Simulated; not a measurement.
# HgV2Se4, r2SCAN: a self-consistent calculation at fixed positions

Program: an electronic-structure code (development build), plane waves with its own PAW datasets. The cell is a known structure type with other elements put in, at an estimated volume. It was generated, and needn't be a real material.

## Input

Lengths are in Å, energies in eV and positions fractional. Keys for the starting density, mixing and convergence are left out.

```yaml
crystal:
  lattice:
    - [0.0, 3.599078, 0.0]
    - [6.77458, -1.799539, 0.0]
    - [2.899881, 0.0, -5.740785]
  atoms:
    - { symbol: Hg, position: [0.0, 0.0, 0.0] }
    - { symbol: V, position: [0.7408, 0.4816, 0.3049] }
    - { symbol: V, position: [0.2592, 0.5184, 0.6951] }
    - { symbol: Se, position: [0.6375, 0.275, 0.027] }
    - { symbol: Se, position: [0.3625, 0.725, 0.973] }
    - { symbol: Se, position: [0.1108, 0.2216, 0.5512] }
    - { symbol: Se, position: [0.8892, 0.7784, 0.4488] }
kpoints:
  mp_grid: { grid: [5, 3, 3], shift: [0.0, 0.5, 0.5] }
magnetization:
  spin_polarized: false
scf:
  occupations: { method: gaussian, width: 0.1187 }
  lower_state_search: "off"
hamiltonian:
  pseudopotentials: { kind: paw }
  xc: r2scan
basis:
  ecutwfc: 500
```

## Result

- Free energy: -41577.1706 eV per cell, -5939.5958 eV per atom (its zero depends on the PAW datasets)
- Energy extrapolated to zero smearing: -41577.1506 eV per cell
- Valence electrons: 110
- k-points at the start of the run: 23
- Spin: not polarised

Electrons near each atom are the smooth valence density's integral over a sphere (radii in Å: Hg 1.40, V 1.40, Se 1.40). The spheres may overlap, only waves up to 11 Å⁻¹ are summed, and the values aren't ionic charges.

| Atom | Electrons |
|---|---|
| Hg 1 | 18.82 |
| V 2 | 12.01 |
| V 3 | 12.01 |
| Se 4 | 15.15 |
| Se 5 | 15.15 |
| Se 6 | 15.19 |
| Se 7 | 15.19 |

Long-wave Fourier components of the smooth valence density, as its integral over the cell times exp(-iG·r), in electrons:

| h k l | d, Å | Re | Im |
|---|---|---|---|
| 0 1 0 | 6.047 | -4.48 | 0.00 |
| 0 0 1 | 5.741 | 10.7 | 0.00 |
| 0 1 1 | 5.615 | 17.2 | 0.00 |
| 0 1 -1 | 3.457 | 10.9 | 0.00 |
| 1 0 0 | 3.450 | 15.5 | 0.00 |
| 1 -1 0 | 3.450 | 15.5 | 0.00 |
| 0 2 1 | 3.375 | 14.2 | 0.00 |
| 0 1 2 | 3.215 | 6.68 | 0.00 |
| 1 0 1 | 3.140 | 6.10 | 0.00 |
| 1 -1 -1 | 3.140 | 6.10 | 0.00 |
| 0 2 0 | 3.023 | -12.6 | 0.00 |
| 0 0 2 | 2.870 | 36.7 | 0.00 |
| 0 2 2 | 2.808 | -38.7 | 0.00 |
| 1 0 -1 | 2.802 | -38.0 | 0.00 |

This state isn't known to be the ground state.
